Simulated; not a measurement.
# K4Li2Al2F12, r2SCAN: a self-consistent calculation at fixed positions

Program: an electronic-structure code (development build), plane waves with its own PAW datasets. The cell is a crystal's, with a point defect. It was generated, and needn't be a real material.

## Input

Lengths are in Å, energies in eV and positions fractional. Keys for the starting density, mixing and convergence are left out.

```yaml
crystal:
  lattice:
    - [-3.833351, -0.113741, 4.045494]
    - [3.861985, 0.074649, 4.074129]
    - [0.18839, 7.800269, -0.039091]
  atoms:
    - { symbol: K, position: [0.992564, 0.51753, 0.252514] }
    - { symbol: K, position: [0.490647, 0.998933, 0.742977] }
    - { symbol: K, position: [0.994981, 0.49746, 0.750286] }
    - { symbol: K, position: [0.508856, 0.997231, 0.252274] }
    - { symbol: Li, position: [0.007772, 0.988469, 0.517955] }
    - { symbol: Li, position: [0.497991, 0.510512, 0.99723] }
    - { symbol: Al, position: [0.991241, 0.989052, 0.999129] }
    - { symbol: F, position: [0.537969, 0.50494, 0.511291] }
    - { symbol: F, position: [0.261681, 0.752119, 0.488648] }
    - { symbol: F, position: [0.766249, 0.254194, 0.988723] }
    - { symbol: F, position: [0.000437, 0.984829, 0.227025] }
    - { symbol: Al, position: [0.503745, 0.530397, 0.73135] }
    - { symbol: F, position: [0.221832, 0.787427, 0.012358] }
    - { symbol: F, position: [0.737188, 0.308686, 0.486486] }
    - { symbol: F, position: [0.99077, 0.002923, 0.780532] }
    - { symbol: F, position: [0.495867, 0.516184, 0.269588] }
    - { symbol: F, position: [0.235483, 0.242013, 0.002621] }
    - { symbol: F, position: [0.732758, 0.728579, 0.512824] }
    - { symbol: F, position: [0.274809, 0.264314, 0.513475] }
    - { symbol: F, position: [0.740981, 0.74788, 0.998897] }
kpoints:
  mp_grid: { grid: [3, 3, 3], shift: [0.5, 0.5, 0.0] }
magnetization:
  spin_polarized: false
scf:
  occupations: { method: fermi_dirac }
  lower_state_search: "off"
hamiltonian:
  pseudopotentials: { kind: paw }
  xc: r2scan
basis:
  ecutwfc: 500
```

## Result

- Free energy: -17388.4544 eV per cell, -869.4227 eV per atom (its zero depends on the PAW datasets)
- Energy extrapolated to zero smearing: -17388.3306 eV per cell
- Valence electrons: 132
- k-points at the start of the run: 14
- Spin: not polarised

Electrons near each atom are the smooth valence density's integral over a sphere (radii in Å: K 1.40, Li 1.40, Al 1.40, F 0.96). The spheres may overlap, only waves up to 11 Å⁻¹ are summed, and the values aren't ionic charges.

| Atom | Electrons |
|---|---|
| K 1 | 7.87 |
| K 2 | 7.94 |
| K 3 | 7.93 |
| K 4 | 7.86 |
| Li 5 | 3.05 |
| Li 6 | 3.43 |
| Al 7 | 4.79 |
| F 8 | 6.78 |
| F 9 | 6.68 |
| F 10 | 6.77 |
| F 11 | 6.80 |
| Al 12 | 2.56 |
| F 13 | 6.84 |
| F 14 | 6.66 |
| F 15 | 6.83 |
| F 16 | 6.69 |
| F 17 | 6.75 |
| F 18 | 6.74 |
| F 19 | 6.70 |
| F 20 | 6.76 |

Long-wave Fourier components of the smooth valence density, as the integral over the cell of the density times exp(-iG·r), in electrons:

| h k l | d, Å | Re | Im |
|---|---|---|---|
| 0 0 1 | 7.793 | -3.82 | -4.13 |
| 0 1 0 | 5.604 | -2.10 | 3.32 |
| 1 0 0 | 5.561 | -0.52 | 2.06 |
| 1 0 -1 | 4.620 | 11.5 | -5.69 |
| 0 1 1 | 4.612 | 13.6 | 3.85 |
| 0 1 -1 | 4.489 | 7.90 | -5.63 |
| 1 0 1 | 4.439 | 9.77 | 3.78 |
| 1 1 0 | 4.060 | 5.40 | -6.17 |
| 0 0 2 | 3.897 | 16.3 | 0.25 |
| 1 -1 0 | 3.844 | 7.06 | -5.68 |
| 1 1 -1 | 3.615 | -4.19 | 7.68 |
| 1 1 1 | 3.586 | -1.73 | -4.93 |
| 1 -1 -1 | 3.516 | -2.56 | 5.39 |
| 1 -1 1 | 3.383 | -4.08 | 0.03 |

This state isn't known to be the ground state.
